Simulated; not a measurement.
# Al15As16, r2SCAN: a self-consistent calculation at fixed positions

Program: an electronic-structure code (development build), plane waves with its own PAW datasets. The cell is a crystal's, with a point defect. It was generated, and needn't be a real material.

## Input

Lengths are in Å, energies in eV and positions fractional. Keys for the starting density, mixing and convergence are left out.

```yaml
crystal:
  lattice:
    - [-5.63588896, 5.63588896, 5.63588896]
    - [5.63588896, -5.63588896, 5.63588896]
    - [5.63588896, 5.63588896, -5.63588896]
  atoms:
    - { symbol: Al, position: [0.0, 0.25, 0.75] }
    - { symbol: Al, position: [0.0, 0.5, 0.5] }
    - { symbol: Al, position: [0.0, 0.75, 0.25] }
    - { symbol: Al, position: [0.25, 0.0, 0.75] }
    - { symbol: Al, position: [0.25, 0.25, 0.5] }
    - { symbol: Al, position: [0.25, 0.5, 0.25] }
    - { symbol: Al, position: [0.25, 0.75, 0.0] }
    - { symbol: Al, position: [0.5, 0.0, 0.5] }
    - { symbol: Al, position: [0.5, 0.25, 0.25] }
    - { symbol: Al, position: [0.5, 0.5, 0.0] }
    - { symbol: Al, position: [0.5, 0.75, 0.75] }
    - { symbol: Al, position: [0.75, 0.0, 0.25] }
    - { symbol: Al, position: [0.75, 0.25, 0.0] }
    - { symbol: Al, position: [0.75, 0.5, 0.75] }
    - { symbol: Al, position: [0.75, 0.75, 0.5] }
    - { symbol: As, position: [0.261630848, 0.261630848, 0.261630848], spin: 0.25 }
    - { symbol: As, position: [0.25, 0.5, 0.0] }
    - { symbol: As, position: [0.25, 0.75, 0.75] }
    - { symbol: As, position: [0.25, 0.0, 0.5] }
    - { symbol: As, position: [0.5, 0.25, 0.0] }
    - { symbol: As, position: [0.5, 0.5, 0.75] }
    - { symbol: As, position: [0.5, 0.75, 0.5] }
    - { symbol: As, position: [0.5, 0.0, 0.25] }
    - { symbol: As, position: [0.75, 0.25, 0.75] }
    - { symbol: As, position: [0.75, 0.5, 0.5] }
    - { symbol: As, position: [0.75, 0.75, 0.25] }
    - { symbol: As, position: [0.738369152, 0.0, 0.0], spin: 0.25 }
    - { symbol: As, position: [0.0, 0.25, 0.5] }
    - { symbol: As, position: [0.0, 0.5, 0.25] }
    - { symbol: As, position: [0.0, 0.738369152, 0.0], spin: 0.25 }
    - { symbol: As, position: [0.0, 0.0, 0.738369152], spin: 0.25 }
kpoints:
  mp_grid: { grid: [3, 3, 3], shift: [0.5, 0.5, 0.5] }
magnetization:
  spin_polarized: true
scf:
  occupations: { method: fermi_dirac, width: 0.0136 }
hamiltonian:
  pseudopotentials: { kind: paw }
  xc: r2scan
basis:
  ecutwfc: 500
total_charge: -2
```

## Result

- Free energy: -85941.7429 eV per cell, -2772.3143 eV per atom (its zero depends on the PAW datasets)
- Energy extrapolated to zero smearing: -85941.7417 eV per cell
- Valence electrons: 287
- k-points at the start of the run: 4
- Spin: collinear

Electrons near each atom are the smooth valence density's integral over a sphere (radii in Å: Al 1.40, As 1.40). The spheres may overlap, only waves up to 11 Å⁻¹ are summed, and the values aren't ionic charges. The spin moments are the program's own, from other spheres that don't overlap.

| Atom | Electrons | Spin moment, μB |
|---|---|---|
| Al 1 | 2.27 | 0.00 |
| Al 2 | 2.26 | 0.00 |
| Al 3 | 2.27 | 0.00 |
| Al 4 | 2.27 | 0.00 |
| Al 5 | 2.27 | 0.00 |
| Al 6 | 2.27 | 0.00 |
| Al 7 | 2.27 | 0.00 |
| Al 8 | 2.26 | 0.00 |
| Al 9 | 2.27 | 0.00 |
| Al 10 | 2.26 | 0.00 |
| Al 11 | 2.27 | 0.00 |
| Al 12 | 2.27 | 0.00 |
| Al 13 | 2.27 | 0.00 |
| Al 14 | 2.27 | 0.00 |
| Al 15 | 2.27 | 0.00 |
| As 16 | 14.29 | 0.09 |
| As 17 | 14.41 | 0.01 |
| As 18 | 14.41 | 0.01 |
| As 19 | 14.41 | 0.01 |
| As 20 | 14.41 | 0.01 |
| As 21 | 14.41 | 0.01 |
| As 22 | 14.41 | 0.01 |
| As 23 | 14.41 | 0.01 |
| As 24 | 14.41 | 0.01 |
| As 25 | 14.41 | 0.01 |
| As 26 | 14.41 | 0.01 |
| As 27 | 14.29 | 0.09 |
| As 28 | 14.41 | 0.01 |
| As 29 | 14.41 | 0.01 |
| As 30 | 14.29 | 0.09 |
| As 31 | 14.29 | 0.09 |

Long-wave Fourier components of the smooth valence density, as its integral over the cell times exp(-iG·r), in electrons:

| h k l | d, Å | Re | Im |
|---|---|---|---|
| 0 0 1 | 7.970 | -4.21 | 0.00 |
| 0 1 0 | 7.970 | -4.21 | 0.00 |
| 0 1 -1 | 7.970 | -4.21 | 0.00 |
| 1 0 0 | 7.970 | -4.21 | 0.00 |
| 1 0 -1 | 7.970 | -4.21 | 0.00 |
| 1 -1 0 | 7.970 | -4.21 | 0.00 |
| 1 -1 -1 | 5.636 | -5.65 | 0.00 |
| 1 1 -1 | 5.636 | -5.65 | 0.00 |
| 1 -1 1 | 5.636 | -5.65 | 0.00 |
| 0 1 1 | 4.602 | -3.01 | 1.92 |
| 0 1 -2 | 4.602 | -3.01 | 1.92 |
| 1 0 -2 | 4.602 | -3.01 | 1.92 |
| 1 1 -2 | 4.602 | -3.01 | 1.92 |
| 1 -2 0 | 4.602 | -3.01 | 1.92 |

This state isn't known to be the ground state.
